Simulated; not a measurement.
# ZrTe4Ag2K2, PBEsol: a self-consistent calculation at fixed positions

Program: an electronic-structure code (development build), plane waves with its own PAW datasets. The cell is a known structure type with other elements put in, then strained and with its atoms displaced. It was generated, and needn't be a real material.

## Input

Lengths are in Å, energies in eV and positions fractional. Keys for the starting density, mixing and convergence are left out.

```yaml
crystal:
  lattice:
    - [6.350655, -0.061826, 0.057301]
    - [3.247356, -7.551497, 0.02456]
    - [-0.057389, -0.003517, -6.271981]
  atoms:
    - { symbol: Zr, position: [0.013443, 0.996074, 0.996656] }
    - { symbol: Te, position: [0.132823, 0.218356, 0.245276] }
    - { symbol: Te, position: [0.864731, 0.783354, 0.242963] }
    - { symbol: Te, position: [0.349182, 0.77833, 0.759934] }
    - { symbol: Te, position: [0.66599, 0.207378, 0.765492] }
    - { symbol: Ag, position: [0.011575, 0.991667, 0.489953] }
    - { symbol: Ag, position: [0.494777, 0.0045, 0.990562] }
    - { symbol: K, position: [0.507615, 0.499062, 0.26499] }
    - { symbol: K, position: [0.993843, 0.498254, 0.733893] }
kpoints:
  mp_grid: { grid: [3, 3, 3], shift: [0.5, 0.0, 0.0] }
magnetization:
  spin_polarized: false
scf:
  occupations: { method: fermi_dirac, width: 0.1088 }
  lower_state_search: "off"
hamiltonian:
  pseudopotentials: { kind: paw }
  xc: pbesol
basis:
  ecutwfc: 420
```

## Result

- Free energy: -49817.4545 eV per cell, -5535.2727 eV per atom (its zero depends on the PAW datasets)
- Energy extrapolated to zero smearing: -49817.4543 eV per cell
- Valence electrons: 132
- k-points at the start of the run: 14
- Spin: not polarised

Electrons near each atom are the smooth valence density's integral over a sphere (radii in Å: Zr 1.40, Te 1.40, Ag 1.40, K 1.40). The spheres may overlap, only waves up to 11 Å⁻¹ are summed, and the values aren't ionic charges.

| Atom | Electrons |
|---|---|
| Zr 1 | 10.20 |
| Te 2 | 14.21 |
| Te 3 | 14.20 |
| Te 4 | 14.25 |
| Te 5 | 14.26 |
| Ag 6 | 18.15 |
| Ag 7 | 18.12 |
| K 8 | 7.79 |
| K 9 | 7.79 |

Long-wave Fourier components of the smooth valence density, as its integral over the cell times exp(-iG·r), in electrons:

| h k l | d, Å | Re | Im |
|---|---|---|---|
| 0 1 0 | 7.519 | 42.4 | 0.81 |
| 0 0 1 | 6.271 | 11.7 | 0.03 |
| 1 1 0 | 5.890 | 12.4 | -1.76 |
| 1 0 0 | 5.809 | 12.9 | -1.10 |
| 0 1 1 | 4.819 | 10.5 | -0.71 |
| 0 1 -1 | 4.813 | 10.9 | -1.88 |
| 1 1 -1 | 4.329 | -21.7 | -16.6 |
| 1 0 -1 | 4.299 | -22.4 | 18.5 |
| 1 1 1 | 4.259 | -21.4 | 16.9 |
| 1 0 1 | 4.226 | -23.2 | -17.5 |
| 1 2 0 | 3.972 | 6.28 | 2.03 |
| 1 -1 0 | 3.898 | 5.73 | -1.81 |
| 0 2 0 | 3.760 | 7.42 | -0.34 |
| 1 2 -1 | 3.371 | -19.1 | -46.4 |

This state isn't known to be the ground state.
